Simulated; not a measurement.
# Rb2Te6V2, HSE06: a self-consistent calculation at fixed positions

Program: an electronic-structure code (development build), plane waves with its own PAW datasets. The cell is a known structure type with other elements put in, at an estimated volume. It was generated, and needn't be a real material.

## Input

Lengths are in Å, energies in eV and positions fractional. Keys for the starting density, mixing and convergence are left out.

```yaml
crystal:
  lattice:
    - [7.3283, 0.0, 0.0]
    - [-3.66415, 6.346499, 0.0]
    - [0.0, 0.0, 6.220377]
  atoms:
    - { symbol: Rb, position: [0.3333, 0.6667, 0.75] }
    - { symbol: Rb, position: [0.6666, 0.3333, 0.25] }
    - { symbol: Te, position: [0.164, 0.328, 0.25] }
    - { symbol: Te, position: [0.836, 0.164, 0.75] }
    - { symbol: Te, position: [0.672, 0.836, 0.25] }
    - { symbol: Te, position: [0.836, 0.672, 0.75] }
    - { symbol: Te, position: [0.164, 0.836, 0.25] }
    - { symbol: Te, position: [0.328, 0.164, 0.75] }
    - { symbol: V, position: [0.0, 0.0, 0.0] }
    - { symbol: V, position: [0.0, 0.0, 0.5] }
kpoints:
  mp_grid: { grid: [2, 2, 2], shift: [0, 0, 0] }
magnetization:
  spin_polarized: false
scf:
  occupations: { method: fermi_dirac, width: 0.0125 }
hamiltonian:
  pseudopotentials: { kind: paw }
  xc: hse06
basis:
  ecutwfc: 420
```

## Result

The hybrid ran on the mesh above. Its free energy and density were then corrected to a 3×3×3 mesh, by adding the change that a PBE run showed between the two meshes.

- Free energy: -54271.8144 eV per cell, -5427.1814 eV per atom (its zero depends on the PAW datasets)
- Valence electrons: 140
- k-points at the start of the run: 6
- Spin: not polarised

Electrons near each atom are the smooth valence density's integral over a sphere (radii in Å: Rb 1.40, Te 1.40, V 1.40). The spheres may overlap, only waves up to 11 Å⁻¹ are summed, and the values aren't ionic charges.

| Atom | Electrons |
|---|---|
| Rb 1 | 7.47 |
| Rb 2 | 7.47 |
| Te 3 | 14.20 |
| Te 4 | 14.20 |
| Te 5 | 14.20 |
| Te 6 | 14.20 |
| Te 7 | 14.20 |
| Te 8 | 14.20 |
| V 9 | 12.40 |
| V 10 | 12.40 |

Long-wave Fourier components of the smooth valence density, as its integral over the cell times exp(-iG·r), in electrons:

| h k l | d, Å | Re | Im |
|---|---|---|---|
| 0 1 0 | 6.346 | 31.4 | 0.00 |
| 1 0 0 | 6.346 | 31.4 | 0.00 |
| 1 -1 0 | 6.346 | 31.4 | 0.00 |
| 0 1 1 | 4.442 | 10.0 | 0.00 |
| 0 1 -1 | 4.442 | -10.0 | 0.00 |
| 1 0 1 | 4.442 | -9.97 | 0.00 |
| 1 0 -1 | 4.442 | 9.97 | 0.00 |
| 1 -1 1 | 4.442 | 9.97 | 0.00 |
| 1 -1 -1 | 4.442 | -9.97 | 0.00 |
| 1 1 0 | 3.664 | 7.07 | 0.00 |
| 1 -2 0 | 3.664 | 7.07 | 0.00 |
| 2 -1 0 | 3.664 | 7.10 | 0.01 |
| 0 2 0 | 3.173 | -16.7 | 0.00 |
| 2 0 0 | 3.173 | -16.7 | 0.00 |

This state isn't known to be the ground state.
